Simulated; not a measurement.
# Cs2Br2, r2SCAN: a self-consistent calculation at fixed positions

Program: an electronic-structure code (development build), plane waves with its own PAW datasets. The cell is a slab in vacuum. It was generated, and needn't be a real material.

## Input

Lengths are in Å, energies in eV and positions fractional. Keys for the starting density, mixing and convergence are left out.

```yaml
crystal:
  lattice:
    - [4.210667, 0.0, 0.0]
    - [0.00435, 4.209656, 0.0]
    - [0.0, 0.0, 23.39685773]
  atoms:
    - { symbol: Cs, position: [0.962698, 0.951023, 0.454825] }
    - { symbol: Cs, position: [0.082872, 0.94617, 0.63670335] }
    - { symbol: Br, position: [0.398881, 0.512969, 0.36329665] }
    - { symbol: Br, position: [0.548363, 0.420032, 0.54991151] }
kpoints:
  mp_grid: { grid: [4, 4, 1], shift: [0.5, 0.5, 0.0] }
magnetization:
  spin_polarized: false
scf:
  occupations: { method: fermi_dirac }
  lower_state_search: "off"
hamiltonian:
  pseudopotentials: { kind: paw }
  xc: r2scan
efield:
  axis: 3
  dipole_correction: true
basis:
  ecutwfc: 500
```

## Result

- Free energy: -16963.2029 eV per cell, -4240.8007 eV per atom (its zero depends on the PAW datasets)
- Energy extrapolated to zero smearing: -16963.1457 eV per cell
- Valence electrons: 32
- k-points at the start of the run: 8
- Spin: not polarised

Electrons near each atom are the smooth valence density's integral over a sphere (radii in Å: Cs 1.40, Br 1.40). The spheres may overlap, only waves up to 11 Å⁻¹ are summed, and the values aren't ionic charges.

| Atom | Electrons |
|---|---|
| Cs 1 | 6.69 |
| Cs 2 | 6.68 |
| Br 3 | 5.98 |
| Br 4 | 6.11 |

Long-wave Fourier components of the smooth valence density, as its integral over the cell times exp(-iG·r), in electrons:

| h k l | d, Å | Re | Im |
|---|---|---|---|
| 0 0 1 | 23.397 | -25.2 | 0.97 |
| 0 0 2 | 11.698 | 10.1 | -0.91 |
| 0 0 3 | 7.799 | 2.89 | 0.16 |
| 0 0 4 | 5.849 | -7.10 | 0.53 |
| 0 0 5 | 4.679 | 3.55 | -0.83 |
| 1 0 0 | 4.211 | 0.96 | -2.62 |
| 0 1 0 | 4.210 | 0.71 | 1.27 |
| 1 0 1 | 4.144 | -1.07 | 4.19 |
| 1 0 -1 | 4.144 | -0.44 | -2.29 |
| 0 1 1 | 4.143 | -0.51 | 3.69 |
| 0 1 -1 | 4.143 | -0.82 | -4.92 |
| 1 0 2 | 3.962 | 0.81 | 0.12 |
| 1 0 -2 | 3.962 | -0.15 | 5.16 |
| 0 1 2 | 3.961 | -0.24 | -4.71 |

This state isn't known to be the ground state.
